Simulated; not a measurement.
# Zn2Al4O8, a composed functional: a self-consistent calculation at fixed positions

Program: an electronic-structure code (development build), plane waves with its own PAW datasets. The cell matches entry 9006211 of the Crystallography Open Database, at 0.965 times its volume per atom.

## Input

Lengths are in Å, energies in eV and positions fractional. Keys for the starting density, mixing and convergence are left out.

```yaml
crystal:
  lattice:
    - [0.0, 3.99596664, 3.99596664]
    - [3.99596664, 0.0, 3.99596664]
    - [3.99596664, 3.99596664, 0.0]
  atoms:
    - { symbol: Zn, position: [0.125, 0.125, 0.125] }
    - { symbol: Zn, position: [0.875, 0.875, 0.875] }
    - { symbol: Al, position: [0.5, 0.5, 0.5] }
    - { symbol: Al, position: [0.0, 0.5, 0.5] }
    - { symbol: Al, position: [0.5, 0.5, 0.0] }
    - { symbol: Al, position: [0.5, 0.0, 0.5] }
    - { symbol: O, position: [0.2642, 0.2642, 0.2642] }
    - { symbol: O, position: [0.2926, 0.7358, 0.7358] }
    - { symbol: O, position: [0.2642, 0.2642, 0.7074] }
    - { symbol: O, position: [0.7358, 0.2926, 0.7358] }
    - { symbol: O, position: [0.7074, 0.2642, 0.2642] }
    - { symbol: O, position: [0.7358, 0.7358, 0.7358] }
    - { symbol: O, position: [0.2642, 0.7074, 0.2642] }
    - { symbol: O, position: [0.7358, 0.7358, 0.2926] }
kpoints:
  mp_grid: { grid: [4, 4, 4], shift: [0.0, 0.0, 0.0] }
magnetization:
  spin_polarized: false
scf:
  occupations: { method: fermi_dirac, width: 0.1165 }
  lower_state_search: "off"
hamiltonian:
  pseudopotentials: { kind: paw }
  xc: { exchange: r2scan, correlation: pbe }
basis:
  ecutwfc: 500
```

## Result

- Free energy: -13381.2533 eV per cell, -955.8038 eV per atom (its zero depends on the PAW datasets)
- Energy extrapolated to zero smearing: -13381.2533 eV per cell
- Valence electrons: 84
- k-points at the start of the run: 8
- Spin: not polarised

Electrons near each atom are the smooth valence density's integral over a sphere (radii in Å: Zn 1.40, Al 1.40, O 0.95). The spheres may overlap, only waves up to 11 Å⁻¹ are summed, and the values aren't ionic charges.

| Atom | Electrons |
|---|---|
| Zn 1 | 12.05 |
| Zn 2 | 12.05 |
| Al 3 | 4.08 |
| Al 4 | 4.08 |
| Al 5 | 4.08 |
| Al 6 | 4.08 |
| O 7 | 5.95 |
| O 8 | 5.95 |
| O 9 | 5.95 |
| O 10 | 5.95 |
| O 11 | 5.95 |
| O 12 | 5.95 |
| O 13 | 5.95 |
| O 14 | 5.95 |

Long-wave Fourier components of the smooth valence density, as its integral over the cell times exp(-iG·r), in electrons:

| h k l | d, Å | Re | Im |
|---|---|---|---|
| 0 0 1 | 4.614 | 5.62 | 0.00 |
| 0 1 0 | 4.614 | 5.62 | 0.00 |
| 1 0 0 | 4.614 | 5.62 | 0.00 |
| 1 1 1 | 4.614 | -5.62 | 0.00 |
| 1 2 1 | 2.826 | -17.5 | 0.00 |
| 2 1 1 | 2.826 | -17.5 | 0.00 |
| 0 1 -1 | 2.826 | 17.5 | 0.00 |
| 1 0 -1 | 2.826 | 17.5 | 0.00 |
| 1 1 2 | 2.826 | -17.5 | 0.00 |
| 1 -1 0 | 2.826 | 17.5 | 0.00 |
| 0 1 2 | 2.410 | -9.26 | 0.00 |
| 0 2 1 | 2.410 | -9.26 | 0.00 |
| 1 0 2 | 2.410 | -9.26 | 0.00 |
| 1 1 -1 | 2.410 | 9.26 | 0.00 |

This state isn't known to be the ground state.
